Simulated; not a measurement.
# CsNH3O, r2SCAN0: a self-consistent calculation at fixed positions

Program: an electronic-structure code (development build), plane waves with its own PAW datasets. The system is an isolated atom, molecule or cluster in a periodic box.

## Input

Lengths are in Å, energies in eV and positions fractional. Keys for the starting density, mixing and convergence are left out.

```yaml
crystal:
  lattice:
    - [14.466958, 0.0, 0.0]
    - [0.0, 14.466958, 0.0]
    - [0.0, 0.0, 14.466958]
  atoms:
    - { symbol: Cs, position: [0.5, 0.5, 0.5], spin: 1.0 }
    - { symbol: "N", position: [0.67074998, 0.5, 0.618454472] }
    - { symbol: H, position: [0.654111338, 0.5, 0.68696856] }
    - { symbol: H, position: [0.710351752, 0.443034354, 0.60589902] }
    - { symbol: H, position: [0.710351752, 0.556965646, 0.60589902] }
    - { symbol: O, position: [0.335060472, 0.5, 0.614423584] }
kpoints:
  mp_grid: { grid: [1, 1, 1], shift: [0, 0, 0] }
magnetization:
  spin_polarized: true
scf:
  occupations: { method: fermi_dirac, width: 0.0301 }
  lower_state_search: full
hamiltonian:
  pseudopotentials: { kind: paw }
  xc: r2scan0
basis:
  ecutwfc: 500
```

## Result

- Free energy: -6684.9833 eV per cell, -1114.1639 eV per atom (its zero depends on the PAW datasets)
- Valence electrons: 23
- k-points at the start of the run: 1
- Spin: collinear
- Total spin moment of the cell: about -1.0 μB

Electrons near each atom are the smooth valence density's integral over a sphere (radii in Å: Cs 1.40, N 1.02, H 0.66, O 0.95). The spheres may overlap, only waves up to 11 Å⁻¹ are summed, and the values aren't ionic charges. The spin moments are the program's own, from other spheres that don't overlap.

| Atom | Electrons | Spin moment, μB |
|---|---|---|
| Cs 1 | 6.68 | 0.00 |
| N 2 | 5.48 | 0.00 |
| H 3 | 0.95 | 0.00 |
| H 4 | 0.96 | 0.00 |
| H 5 | 0.96 | 0.00 |
| O 6 | 5.34 | -0.97 |

Long-wave Fourier components of the smooth valence density, as its integral over the cell times exp(-iG·r), in electrons:

| h k l | d, Å | Re | Im |
|---|---|---|---|
| 0 0 1 | 14.467 | -18.5 | 9.72 |
| 0 1 0 | 14.467 | -22.3 | 0.00 |
| 1 0 0 | 14.467 | -14.7 | 1.20 |
| 0 1 1 | 10.230 | 17.9 | -9.49 |
| 0 1 -1 | 10.230 | 17.9 | 9.49 |
| 1 0 1 | 10.230 | 11.5 | -5.17 |
| 1 0 -1 | 10.230 | 13.4 | 3.86 |
| 1 1 0 | 10.230 | 14.3 | -1.09 |
| 1 -1 0 | 10.230 | 14.3 | -1.09 |
| 1 1 1 | 8.352 | -11.1 | 5.00 |
| 1 1 -1 | 8.352 | -12.9 | -3.85 |
| 1 -1 1 | 8.352 | -11.1 | 5.00 |
| 1 -1 -1 | 8.352 | -12.9 | -3.85 |
| 0 0 2 | 7.234 | 8.06 | -13.2 |

This state isn't known to be the ground state.
